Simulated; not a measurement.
# V2Cl4, r2SCAN +U with spin-orbit coupling: a self-consistent calculation at fixed positions

Program: an electronic-structure code (development build), plane waves with its own PAW datasets. The cell is a known structure type with other elements put in, at an estimated volume. It was generated, and needn't be a real material.

## Input

Lengths are in Å, energies in eV and positions fractional. Keys for the starting density, mixing and convergence are left out.

```yaml
crystal:
  lattice:
    - [5.91059753, 0.0, 0.0]
    - [0.0, 5.91059753, 0.0]
    - [0.0, 0.0, 3.88534119]
  atoms:
    - { symbol: V, position: [0.0, 0.0, 0.0] }
    - { symbol: V, position: [0.5, 0.5, 0.5] }
    - { symbol: Cl, position: [0.304, 0.304, 0.0] }
    - { symbol: Cl, position: [0.696, 0.696, 0.0] }
    - { symbol: Cl, position: [0.804, 0.196, 0.5] }
    - { symbol: Cl, position: [0.196, 0.804, 0.5] }
kpoints:
  mp_grid: { grid: [3, 3, 5], shift: [0.0, 0.0, 0.5] }
magnetization:
  noncollinear: true
  spin_orbit: true
scf:
  occupations: { method: gaussian, width: 0.0285 }
hamiltonian:
  pseudopotentials: { kind: paw_fr }
  xc: r2scan
  hubbard:
    projectors: all-electron-ortho-atomic
    sites: [{ species: V, l: d, u: 7.6, j: 0.74 }]
basis:
  ecutwfc: 500
```

## Result

- Free energy: -10162.9127 eV per cell, -1693.8188 eV per atom (its zero depends on the PAW datasets)
- Energy extrapolated to zero smearing: -10162.9112 eV per cell
- Valence electrons: 54
- k-points at the start of the run: 23 (the crystal's symmetry wasn't imposed)
- Spin: spinor wavefunctions, with every site's spin moment under 0.01 μB

Electrons near each atom are the smooth valence density's integral over a sphere (radii in Å: V 1.40, Cl 1.28). The spheres may overlap, only waves up to 11 Å⁻¹ are summed, and the values aren't ionic charges.

| Atom | Electrons |
|---|---|
| V 1 | 11.70 |
| V 2 | 11.70 |
| Cl 3 | 6.31 |
| Cl 4 | 6.31 |
| Cl 5 | 6.31 |
| Cl 6 | 6.31 |

Eigenvalues of the Hubbard occupation matrices (spin and orbital together):

- V 1 3d: 0.02 0.02 0.07 0.07 0.09 0.09 0.56 0.56 0.99 0.99
- V 2 3d: 0.02 0.02 0.07 0.07 0.09 0.09 0.56 0.56 0.99 0.99

Long-wave Fourier components of the smooth valence density, as the integral over the cell of the density times exp(-iG·r), in electrons:

| h k l | d, Å | Re | Im |
|---|---|---|---|
| 1 1 0 | 4.179 | 21.9 | 0.00 |
| 1 -1 0 | 4.179 | 21.9 | 0.00 |
| 0 1 1 | 3.247 | 12.1 | 0.00 |
| 0 1 -1 | 3.247 | 12.1 | 0.00 |
| 1 0 1 | 3.247 | 12.1 | 0.00 |
| 1 0 -1 | 3.247 | 12.1 | 0.00 |
| 0 2 0 | 2.955 | 5.72 | 0.00 |
| 2 0 0 | 2.955 | 5.70 | 0.00 |
| 1 1 1 | 2.846 | -11.5 | 0.00 |
| 1 1 -1 | 2.846 | -11.5 | 0.00 |
| 1 -1 1 | 2.846 | 11.5 | 0.00 |
| 1 -1 -1 | 2.846 | 11.5 | 0.00 |
| 1 2 0 | 2.643 | 6.79 | 0.00 |
| 1 -2 0 | 2.643 | -6.79 | 0.00 |

A later search on this cell and these settings reached a state 1572 meV per atom lower, so the state above isn't the ground state.
